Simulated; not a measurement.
# Se6P2Bi2, r2SCAN with spin-orbit coupling: a self-consistent calculation at fixed positions

Program: an electronic-structure code (development build), plane waves with its own PAW datasets. The cell is a known structure type with other elements put in, then strained and with its atoms displaced. It was generated, and needn't be a real material.

## Input

Lengths are in Å, energies in eV and positions fractional. Keys for the starting density, mixing and convergence are left out.

```yaml
crystal:
  lattice:
    - [-0.00083, 7.139826, -0.004472]
    - [4.095948, -3.573316, 4.663939]
    - [4.09694, 3.572362, -4.665541]
  atoms:
    - { symbol: Se, position: [0.494215, 0.280799, 0.302498] }
    - { symbol: Se, position: [0.508495, 0.68241, 0.694109] }
    - { symbol: P, position: [0.309955, 0.32772, 0.659797] }
    - { symbol: P, position: [0.670355, 0.676552, 0.367108] }
    - { symbol: Bi, position: [0.026164, 0.750655, 0.742283] }
    - { symbol: Bi, position: [0.000925, 0.28361, 0.258985] }
    - { symbol: Se, position: [0.484225, 0.226812, 0.773904] }
    - { symbol: Se, position: [0.96941, 0.232371, 0.773967] }
    - { symbol: Se, position: [0.564696, 0.822737, 0.201404] }
    - { symbol: Se, position: [0.051144, 0.786579, 0.21144] }
kpoints:
  mp_grid: { grid: [3, 3, 3], shift: [0.0, 0.0, 0.0] }
magnetization:
  noncollinear: true
  spin_orbit: true
scf:
  occupations: { method: methfessel_paxton, width: 0.1366 }
hamiltonian:
  pseudopotentials: { kind: paw_fr }
  xc: r2scan
basis:
  ecutwfc: 500
```

## Result

- Free energy: -59119.7298 eV per cell, -5911.9730 eV per atom (its zero depends on the PAW datasets)
- Energy extrapolated to zero smearing: -59119.7308 eV per cell
- Valence electrons: 136
- k-points at the start of the run: 14
- Spin: spinor wavefunctions, with every site's spin moment under 0.01 μB

Electrons near each atom are the smooth valence density's integral over a sphere (radii in Å: Se 1.40, P 1.39, Bi 1.40). The spheres may overlap, only waves up to 11 Å⁻¹ are summed, and the values aren't ionic charges.

| Atom | Electrons |
|---|---|
| Se 1 | 15.12 |
| Se 2 | 15.46 |
| P 3 | 5.55 |
| P 4 | 5.12 |
| Bi 5 | 12.68 |
| Bi 6 | 12.69 |
| Se 7 | 15.00 |
| Se 8 | 15.35 |
| Se 9 | 14.89 |
| Se 10 | 15.06 |

Long-wave Fourier components of the smooth valence density, as its integral over the cell times exp(-iG·r), in electrons:

| h k l | d, Å | Re | Im |
|---|---|---|---|
| 0 0 1 | 6.156 | -3.42 | 0.97 |
| 0 1 0 | 6.154 | -1.40 | -2.33 |
| 1 -1 1 | 5.672 | -9.30 | 4.70 |
| 1 0 0 | 5.665 | -6.82 | 0.39 |
| 1 -1 0 | 5.383 | 8.53 | -0.86 |
| 1 0 1 | 5.382 | 14.7 | -0.20 |
| 0 1 -1 | 4.662 | -1.54 | 8.31 |
| 0 1 1 | 4.096 | 16.0 | -3.13 |
| 2 -1 1 | 3.570 | -2.00 | -1.46 |
| 1 -1 2 | 3.526 | 12.3 | 0.48 |
| 1 -2 1 | 3.526 | 7.53 | 0.09 |
| 1 0 -1 | 3.523 | 4.21 | 1.08 |
| 1 1 0 | 3.522 | 0.85 | 3.18 |
| 1 0 2 | 3.321 | -2.03 | 1.63 |

This state isn't known to be the ground state.
